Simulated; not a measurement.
# Sr2HMoO6, PBE: a self-consistent calculation at fixed positions

Program: an electronic-structure code (development build), plane waves with its own PAW datasets. The cell is a known structure type with other elements put in, then strained and with its atoms displaced. It was generated, and needn't be a real material.

## Input

Lengths are in Å, energies in eV and positions fractional. Keys for the starting density, mixing and convergence are left out.

```yaml
crystal:
  lattice:
    - [0.05984, 5.499599, -0.144643]
    - [5.62341, 0.05984, 0.175895]
    - [2.715903, 2.883103, -4.037888]
  atoms:
    - { symbol: Sr, position: [0.744729, 0.264205, 0.50762] }
    - { symbol: Sr, position: [0.26137, 0.776532, 0.475122] }
    - { symbol: H, position: [0.01731, 0.026279, 0.970199] }
    - { symbol: Mo, position: [0.501192, 0.489526, 0.003188] }
    - { symbol: O, position: [0.26547, 0.264128, 0.483003] }
    - { symbol: O, position: [0.743612, 0.740367, 0.512501] }
    - { symbol: O, position: [0.294039, 0.220835, 0.008523] }
    - { symbol: O, position: [0.223692, 0.701727, 0.002852] }
    - { symbol: O, position: [0.716144, 0.802538, 0.962576] }
    - { symbol: O, position: [0.775167, 0.292545, 0.006624] }
kpoints:
  mp_grid: { grid: [4, 4, 5], shift: [0.5, 0.5, 0.5] }
magnetization:
  spin_polarized: false
scf:
  occupations: { method: fermi_dirac }
  lower_state_search: "off"
hamiltonian:
  pseudopotentials: { kind: paw }
  xc: pbe
basis:
  ecutwfc: 420
```

## Result

- Free energy: -15467.3078 eV per cell, -1546.7308 eV per atom (its zero depends on the PAW datasets)
- Energy extrapolated to zero smearing: -15467.2009 eV per cell
- Valence electrons: 71
- k-points at the start of the run: 40
- Spin: not polarised

Electrons near each atom are the smooth valence density's integral over a sphere (radii in Å: Sr 1.40, H 0.66, Mo 1.40, O 0.95). The spheres may overlap, only waves up to 11 Å⁻¹ are summed, and the values aren't ionic charges.

| Atom | Electrons |
|---|---|
| Sr 1 | 8.05 |
| Sr 2 | 8.03 |
| H 3 | 0.28 |
| Mo 4 | 13.75 |
| O 5 | 5.62 |
| O 6 | 5.58 |
| O 7 | 5.67 |
| O 8 | 5.61 |
| O 9 | 5.59 |
| O 10 | 5.66 |

Long-wave Fourier components of the smooth valence density, as its integral over the cell times exp(-iG·r), in electrons:

| h k l | d, Å | Re | Im |
|---|---|---|---|
| 0 1 0 | 4.754 | -10.3 | -1.12 |
| 1 0 1 | 4.660 | -12.8 | 0.02 |
| 0 1 1 | 4.481 | -10.7 | -0.44 |
| 1 0 0 | 4.436 | -11.7 | 0.14 |
| 0 0 1 | 4.043 | 8.09 | -0.27 |
| 1 1 1 | 3.974 | 7.09 | 1.25 |
| 1 -1 0 | 3.880 | 6.96 | -1.60 |
| 1 -1 1 | 2.920 | 5.95 | 2.19 |
| 1 1 0 | 2.844 | 6.61 | 0.50 |
| 1 1 2 | 2.825 | 6.75 | -0.96 |
| 0 2 1 | 2.807 | 9.16 | -0.70 |
| 2 0 1 | 2.747 | 9.20 | -0.48 |
| 1 -1 -1 | 2.693 | 6.29 | -0.25 |
| 0 1 -1 | 2.492 | -4.53 | -1.10 |

This state isn't known to be the ground state.
